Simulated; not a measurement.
# Pd2H8Rb4, PBE: a self-consistent calculation at fixed positions

Program: an electronic-structure code (development build), plane waves with its own PAW datasets. The cell matches entry 1539873 of the Crystallography Open Database, at 1.003 times its volume per atom.

## Input

Lengths are in Å, energies in eV and positions fractional. Keys for the starting density, mixing and convergence are left out.

```yaml
crystal:
  lattice:
    - [5.833074, 0.0, 0.0]
    - [0.0, 5.833074, 0.0]
    - [0.0, 0.0, 8.503855]
  atoms:
    - { symbol: Pd, position: [0.0, 0.0, 0.0] }
    - { symbol: Pd, position: [0.5, 0.5, 0.5] }
    - { symbol: H, position: [0.2023, 0.2023, 0.0] }
    - { symbol: H, position: [0.2977, 0.7023, 0.5] }
    - { symbol: H, position: [0.7977, 0.7977, 0.0] }
    - { symbol: H, position: [0.7023, 0.2977, 0.5] }
    - { symbol: H, position: [0.0, 0.0, 0.1971] }
    - { symbol: H, position: [0.5, 0.5, 0.6971] }
    - { symbol: H, position: [0.5, 0.5, 0.3029] }
    - { symbol: H, position: [0.0, 0.0, 0.8029] }
    - { symbol: Rb, position: [0.0, 0.5, 0.25] }
    - { symbol: Rb, position: [0.0, 0.5, 0.75] }
    - { symbol: Rb, position: [0.5, 0.0, 0.25] }
    - { symbol: Rb, position: [0.5, 0.0, 0.75] }
kpoints:
  mp_grid: { grid: [3, 3, 2], shift: [0.0, 0.0, 0.0] }
magnetization:
  spin_polarized: false
scf:
  occupations: { method: fermi_dirac }
  lower_state_search: "off"
hamiltonian:
  pseudopotentials: { kind: paw }
  xc: pbe
basis:
  ecutwfc: 420
```

## Result

- Free energy: -27146.0221 eV per cell, -1939.0016 eV per atom (its zero depends on the PAW datasets)
- Energy extrapolated to zero smearing: -27146.0221 eV per cell
- Valence electrons: 80
- k-points at the start of the run: 6
- Spin: not polarised

Electrons near each atom are the smooth valence density's integral over a sphere (radii in Å: Pd 1.40, H 0.66, Rb 1.40). The spheres may overlap, only waves up to 11 Å⁻¹ are summed, and the values aren't ionic charges.

| Atom | Electrons |
|---|---|
| Pd 1 | 17.62 |
| Pd 2 | 17.62 |
| H 3 | 0.67 |
| H 4 | 0.67 |
| H 5 | 0.67 |
| H 6 | 0.67 |
| H 7 | 0.67 |
| H 8 | 0.67 |
| H 9 | 0.67 |
| H 10 | 0.67 |
| Rb 11 | 7.46 |
| Rb 12 | 7.46 |
| Rb 13 | 7.46 |
| Rb 14 | 7.46 |

Long-wave Fourier components of the smooth valence density, as its integral over the cell times exp(-iG·r), in electrons:

| h k l | d, Å | Re | Im |
|---|---|---|---|
| 0 1 1 | 4.810 | 32.6 | 0.00 |
| 0 1 -1 | 4.810 | 32.6 | 0.00 |
| 1 0 1 | 4.810 | 32.6 | 0.00 |
| 1 0 -1 | 4.810 | 32.6 | 0.00 |
| 0 0 2 | 4.252 | 5.91 | 0.00 |
| 1 1 0 | 4.125 | 9.28 | 0.00 |
| 1 -1 0 | 4.125 | 9.28 | 0.00 |
| 1 1 1 | 3.711 | -3.21 | 0.00 |
| 1 1 -1 | 3.711 | -3.21 | 0.00 |
| 1 -1 1 | 3.711 | 3.21 | 0.00 |
| 1 -1 -1 | 3.711 | 3.21 | 0.00 |
| 1 1 2 | 2.961 | 37.3 | 0.00 |
| 1 1 -2 | 2.961 | 37.3 | 0.00 |
| 1 -1 2 | 2.961 | 37.3 | 0.00 |

This state isn't known to be the ground state.
